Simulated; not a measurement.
# Bi4Fe4O12, PBE +U: a self-consistent calculation at fixed positions

Program: an electronic-structure code (development build), plane waves with its own PAW datasets. The cell matches entry 1001090 of the Crystallography Open Database, at 0.977 times its volume per atom.

## Input

Lengths are in Å, energies in eV and positions fractional. Keys for the starting density, mixing and convergence are left out.

```yaml
crystal:
  lattice:
    - [2.77186385, -1.60033517, 9.17207348]
    - [-2.77186385, 1.60033517, 4.58603674]
    - [2.77186385, 4.80100551, 0.0]
  atoms:
    - { symbol: Bi, position: [0.0, 0.0, 0.0] }
    - { symbol: Bi, position: [0.5, 0.0, 0.5] }
    - { symbol: Bi, position: [0.0, 0.5, 0.5] }
    - { symbol: Bi, position: [0.5, 0.5, 0.0] }
    - { symbol: Fe, position: [0.2212, 0.2212, 0.0] }
    - { symbol: Fe, position: [0.7212, 0.2212, 0.5] }
    - { symbol: Fe, position: [0.2212, 0.7212, 0.5] }
    - { symbol: Fe, position: [0.7212, 0.7212, 0.0] }
    - { symbol: O, position: [0.1698, 0.5233, 0.2275] }
    - { symbol: O, position: [0.6698, 0.5233, 0.7275] }
    - { symbol: O, position: [0.2328, 0.3973, 0.7095] }
    - { symbol: O, position: [0.7328, 0.3973, 0.2095] }
    - { symbol: O, position: [0.4603, 0.9423, 0.063] }
    - { symbol: O, position: [0.9603, 0.9423, 0.563] }
    - { symbol: O, position: [0.1698, 0.0233, 0.2725] }
    - { symbol: O, position: [0.6698, 0.0233, 0.7725] }
    - { symbol: O, position: [0.2328, 0.8973, 0.7905] }
    - { symbol: O, position: [0.7328, 0.8973, 0.2905] }
    - { symbol: O, position: [0.4603, 0.4423, 0.437] }
    - { symbol: O, position: [0.9603, 0.4423, 0.937] }
kpoints:
  mp_grid: { grid: [3, 4, 3], shift: [0.0, 0.5, 0.5] }
magnetization:
  spin_polarized: true
scf:
  occupations: { method: fermi_dirac }
hamiltonian:
  pseudopotentials: { kind: paw }
  xc: pbe
  hubbard:
    projectors: all-electron-ortho-atomic
    sites: [{ species: Fe, l: d, u: 5.86, j: 0.64 }]
basis:
  ecutwfc: 420
```

## Result

- Free energy: -74303.1676 eV per cell, -3715.1584 eV per atom (its zero depends on the PAW datasets)
- Energy extrapolated to zero smearing: -74303.1676 eV per cell
- Valence electrons: 196
- k-points at the start of the run: 18 (the crystal's symmetry wasn't imposed)
- Spin: collinear
- Total spin moment of the cell: about 0.0 μB

Electrons near each atom are the smooth valence density's integral over a sphere (radii in Å: Bi 1.40, Fe 1.40, O 0.95). The spheres may overlap, only waves up to 11 Å⁻¹ are summed, and the values aren't ionic charges. The spin moments are the program's own, from other spheres that don't overlap.

| Atom | Electrons | Spin moment, μB |
|---|---|---|
| Bi 1 | 12.65 | 0.00 |
| Bi 2 | 12.65 | 0.00 |
| Bi 3 | 12.65 | 0.00 |
| Bi 4 | 12.65 | 0.00 |
| Fe 5 | 15.98 | 3.81 |
| Fe 6 | 15.98 | 3.81 |
| Fe 7 | 15.98 | -3.81 |
| Fe 8 | 15.98 | -3.81 |
| O 9 | 5.71 | 0.04 |
| O 10 | 5.71 | 0.04 |
| O 11 | 5.71 | 0.04 |
| O 12 | 5.71 | 0.04 |
| O 13 | 5.71 | 0.04 |
| O 14 | 5.71 | 0.04 |
| O 15 | 5.71 | -0.04 |
| O 16 | 5.71 | -0.04 |
| O 17 | 5.71 | -0.04 |
| O 18 | 5.71 | -0.04 |
| O 19 | 5.71 | -0.04 |
| O 20 | 5.71 | -0.04 |

Long-wave Fourier components of the smooth valence density, as its integral over the cell times exp(-iG·r), in electrons:

| h k l | d, Å | Re | Im |
|---|---|---|---|
| 2 0 0 | 3.937 | -20.8 | -29.8 |
| 1 1 -1 | 3.937 | -20.8 | -29.8 |
| 1 1 1 | 3.937 | -20.8 | -29.8 |
| 3 1 1 | 2.796 | 52.9 | 16.4 |
| 2 2 0 | 2.796 | 52.9 | 16.4 |
| 3 1 -1 | 2.796 | 52.9 | 16.4 |
| 1 -1 1 | 2.772 | 52.0 | 0.00 |
| 0 0 2 | 2.772 | 52.0 | 0.00 |
| 1 -1 -1 | 2.772 | 52.0 | 0.00 |
| 3 0 1 | 2.372 | -16.8 | 14.3 |
| 1 2 -1 | 2.372 | 16.8 | -14.3 |
| 2 1 2 | 2.372 | 16.8 | -14.3 |
| 2 1 -2 | 2.372 | -16.8 | 14.3 |
| 3 0 -1 | 2.372 | 16.8 | -14.3 |

This state isn't known to be the ground state.
